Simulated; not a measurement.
# Sr2H2Br2, a composed functional: a self-consistent calculation at fixed positions

Program: an electronic-structure code (development build), plane waves with its own PAW datasets. The cell is a known structure type with other elements put in, at an estimated volume. It was generated, and needn't be a real material.

## Input

Lengths are in Å, energies in eV and positions fractional. Keys for the starting density, mixing and convergence are left out.

```yaml
crystal:
  lattice:
    - [3.944259, 0.0, 0.0]
    - [0.0, 3.944259, 0.0]
    - [0.0, 0.0, 8.087878]
  atoms:
    - { symbol: Sr, position: [0.0, 0.5, 0.14] }
    - { symbol: Sr, position: [0.5, 0.0, 0.86] }
    - { symbol: H, position: [0.0, 0.0, 0.0] }
    - { symbol: H, position: [0.5, 0.5, 0.0] }
    - { symbol: Br, position: [0.0, 0.5, 0.67] }
    - { symbol: Br, position: [0.5, 0.0, 0.33] }
kpoints:
  mp_grid: { grid: [3, 3, 2], shift: [0, 0, 0] }
magnetization:
  spin_polarized: false
scf:
  occupations: { method: fermi_dirac }
hamiltonian:
  pseudopotentials: { kind: paw }
  xc:
    exchange: pbe
    correlation: pbe
    exx: [{ coeff: 0.379, omega: 1.024 }, { coeff: 0.071 }]
basis:
  ecutwfc: 420
```

## Result

The hybrid ran on the mesh above. Its free energy and density were then corrected to a 5×5×3 mesh, by adding the change that a PBE run showed between the two meshes.

- Free energy: -12705.2313 eV per cell, -2117.5386 eV per atom (its zero depends on the PAW datasets)
- Valence electrons: 36
- k-points at the start of the run: 6
- Spin: not polarised

Electrons near each atom are the smooth valence density's integral over a sphere (radii in Å: Sr 1.40, H 0.66, Br 1.40). The spheres may overlap, only waves up to 11 Å⁻¹ are summed, and the values aren't ionic charges.

| Atom | Electrons |
|---|---|
| Sr 1 | 8.11 |
| Sr 2 | 8.11 |
| H 3 | 0.73 |
| H 4 | 0.73 |
| Br 5 | 6.12 |
| Br 6 | 6.12 |

Long-wave Fourier components of the smooth valence density, as its integral over the cell times exp(-iG·r), in electrons:

| h k l | d, Å | Re | Im |
|---|---|---|---|
| 0 0 1 | 8.088 | 7.03 | 0.00 |
| 0 0 2 | 4.044 | -5.10 | 0.00 |
| 0 1 1 | 3.545 | 0.00 | 1.86 |
| 0 1 -1 | 3.545 | 0.00 | -1.86 |
| 1 0 1 | 3.545 | 0.00 | -1.86 |
| 1 0 -1 | 3.545 | 0.00 | 1.86 |
| 0 1 2 | 2.824 | 0.00 | 12.8 |
| 0 1 -2 | 2.824 | 0.00 | -12.8 |
| 1 0 2 | 2.824 | 0.00 | -12.8 |
| 1 0 -2 | 2.824 | 0.00 | 12.8 |
| 1 1 0 | 2.789 | -11.7 | 0.00 |
| 1 -1 0 | 2.789 | -11.7 | 0.00 |
| 0 0 3 | 2.696 | -1.13 | 0.00 |
| 1 1 1 | 2.637 | -1.46 | 0.00 |

This state isn't known to be the ground state.
